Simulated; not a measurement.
# BaAlGeH, r2SCAN with spin-orbit coupling: a self-consistent calculation at fixed positions

Program: an electronic-structure code (development build), plane waves with its own PAW datasets. The cell is strained, with displaced atoms. It was generated, and needn't be a real material.

## Input

Lengths are in Å, energies in eV and positions fractional. Keys for the starting density, mixing and convergence are left out.

```yaml
crystal:
  lattice:
    - [2.175117, 3.736208, -0.1115]
    - [-2.15723, 3.725881, -0.024286]
    - [-0.104702, -0.094116, 5.36246]
  atoms:
    - { symbol: Ba, position: [0.047301, 0.989813, 0.994232] }
    - { symbol: Al, position: [0.684131, 0.693409, 0.533516] }
    - { symbol: Ge, position: [0.328377, 0.352138, 0.42169] }
    - { symbol: H, position: [0.675945, 0.650591, 0.869225] }
kpoints:
  mp_grid: { grid: [5, 5, 4], shift: [0.0, 0.5, 0.5] }
magnetization:
  noncollinear: true
  spin_orbit: true
scf:
  occupations: { method: fermi_dirac, width: 0.0363 }
hamiltonian:
  pseudopotentials: { kind: paw_fr }
  xc: r2scan
basis:
  ecutwfc: 500
```

## Result

- Free energy: -10809.7985 eV per cell, -2702.4496 eV per atom (its zero depends on the PAW datasets)
- Energy extrapolated to zero smearing: -10809.7985 eV per cell
- Valence electrons: 28
- k-points at the start of the run: 50
- Spin: spinor wavefunctions, with every site's spin moment under 0.01 μB

Electrons near each atom are the smooth valence density's integral over a sphere (radii in Å: Ba 1.40, Al 1.40, Ge 1.40, H 0.66). The spheres may overlap, only waves up to 11 Å⁻¹ are summed, and the values aren't ionic charges.

| Atom | Electrons |
|---|---|
| Ba 1 | 7.38 |
| Al 2 | 2.13 |
| Ge 3 | 13.08 |
| H 4 | 0.69 |

Long-wave Fourier components of the smooth valence density, as its integral over the cell times exp(-iG·r), in electrons:

| h k l | d, Å | Re | Im |
|---|---|---|---|
| 0 0 1 | 5.357 | -5.23 | -4.54 |
| 1 0 0 | 3.751 | -1.39 | -9.43 |
| 0 1 0 | 3.739 | -2.65 | -6.87 |
| 1 1 0 | 3.729 | -1.11 | 7.39 |
| 1 0 -1 | 3.151 | 12.5 | 4.59 |
| 1 1 -1 | 3.113 | 2.50 | -10.6 |
| 0 1 1 | 3.089 | 4.33 | 9.72 |
| 0 1 -1 | 3.043 | 12.8 | 4.55 |
| 1 1 1 | 3.011 | 11.8 | -6.96 |
| 1 0 1 | 3.000 | 2.64 | 8.59 |
| 0 0 2 | 2.678 | 7.80 | 8.31 |
| 1 0 -2 | 2.236 | -5.74 | -1.08 |
| 1 1 -2 | 2.213 | 5.07 | 6.52 |
| 0 1 2 | 2.194 | 3.67 | -7.47 |

This state isn't known to be the ground state.
